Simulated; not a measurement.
# NbO6Ba2Tb, r2SCAN: a self-consistent calculation at fixed positions

Program: an electronic-structure code (development build), plane waves with its own PAW datasets. The cell is a slab in vacuum. It was generated, and needn't be a real material.

## Input

Lengths are in Å, energies in eV and positions fractional. Keys for the starting density, mixing and convergence are left out.

```yaml
crystal:
  lattice:
    - [6.040019, 0.0, 0.0]
    - [0.327303, 6.125846, 0.0]
    - [0.0, 0.0, 16.364275]
  atoms:
    - { symbol: Nb, position: [0.899466, 0.112377, 0.205657] }
    - { symbol: O, position: [0.663447, 0.841241, 0.209139] }
    - { symbol: O, position: [0.655815, 0.324649, 0.211467] }
    - { symbol: O, position: [0.093655, 0.362791, 0.207582] }
    - { symbol: O, position: [0.168811, 0.920763, 0.216406] }
    - { symbol: Ba, position: [0.885684, 0.618212, 0.080515] }
    - { symbol: Ba, position: [0.387239, 0.095404, 0.074658] }
    - { symbol: O, position: [0.394162, 0.623887, 0.062856] }
    - { symbol: O, position: [0.874413, 0.119032, 0.081342] }
    - { symbol: Tb, position: [0.399213, 0.632208, 0.213481] }
kpoints:
  mp_grid: { grid: [3, 3, 1], shift: [0.5, 0.5, 0.0] }
magnetization:
  spin_polarized: false
scf:
  occupations: { method: fermi_dirac }
  lower_state_search: standard
hamiltonian:
  pseudopotentials: { kind: paw }
  xc: r2scan
basis:
  ecutwfc: 500
```

## Result

- Free energy: -29866.7203 eV per cell, -2986.6720 eV per atom (its zero depends on the PAW datasets)
- Energy extrapolated to zero smearing: -29866.7197 eV per cell
- Valence electrons: 88
- k-points at the start of the run: 5
- Spin: not polarised

Electrons near each atom are the smooth valence density's integral over a sphere (radii in Å: Nb 1.40, O 0.95, Ba 1.40, Tb 1.40). The spheres may overlap, only waves up to 11 Å⁻¹ are summed, and the values aren't ionic charges.

| Atom | Electrons |
|---|---|
| Nb 1 | 11.65 |
| O 2 | 5.67 |
| O 3 | 5.70 |
| O 4 | 5.65 |
| O 5 | 5.72 |
| Ba 6 | 7.30 |
| Ba 7 | 7.28 |
| O 8 | 5.52 |
| O 9 | 5.60 |
| Tb 10 | 16.84 |

Long-wave Fourier components of the smooth valence density, as its integral over the cell times exp(-iG·r), in electrons:

| h k l | d, Å | Re | Im |
|---|---|---|---|
| 0 0 1 | 16.364 | 41.0 | -67.7 |
| 0 0 2 | 8.182 | -29.7 | -48.2 |
| 0 1 0 | 6.126 | -0.45 | 4.26 |
| 1 0 0 | 6.031 | -3.81 | -1.35 |
| 0 1 1 | 5.737 | 3.71 | 1.88 |
| 0 1 -1 | 5.737 | -3.01 | 0.80 |
| 1 0 1 | 5.659 | -2.34 | 2.99 |
| 1 0 -1 | 5.659 | -0.10 | -2.61 |
| 0 0 3 | 5.455 | -28.9 | 11.1 |
| 0 1 2 | 4.904 | 2.01 | -2.87 |
| 0 1 -2 | 4.904 | 0.15 | -1.46 |
| 1 0 2 | 4.855 | 2.81 | 1.78 |
| 1 0 -2 | 4.855 | 0.68 | 1.06 |
| 1 1 0 | 4.417 | 21.9 | -7.98 |

This state isn't known to be the ground state.
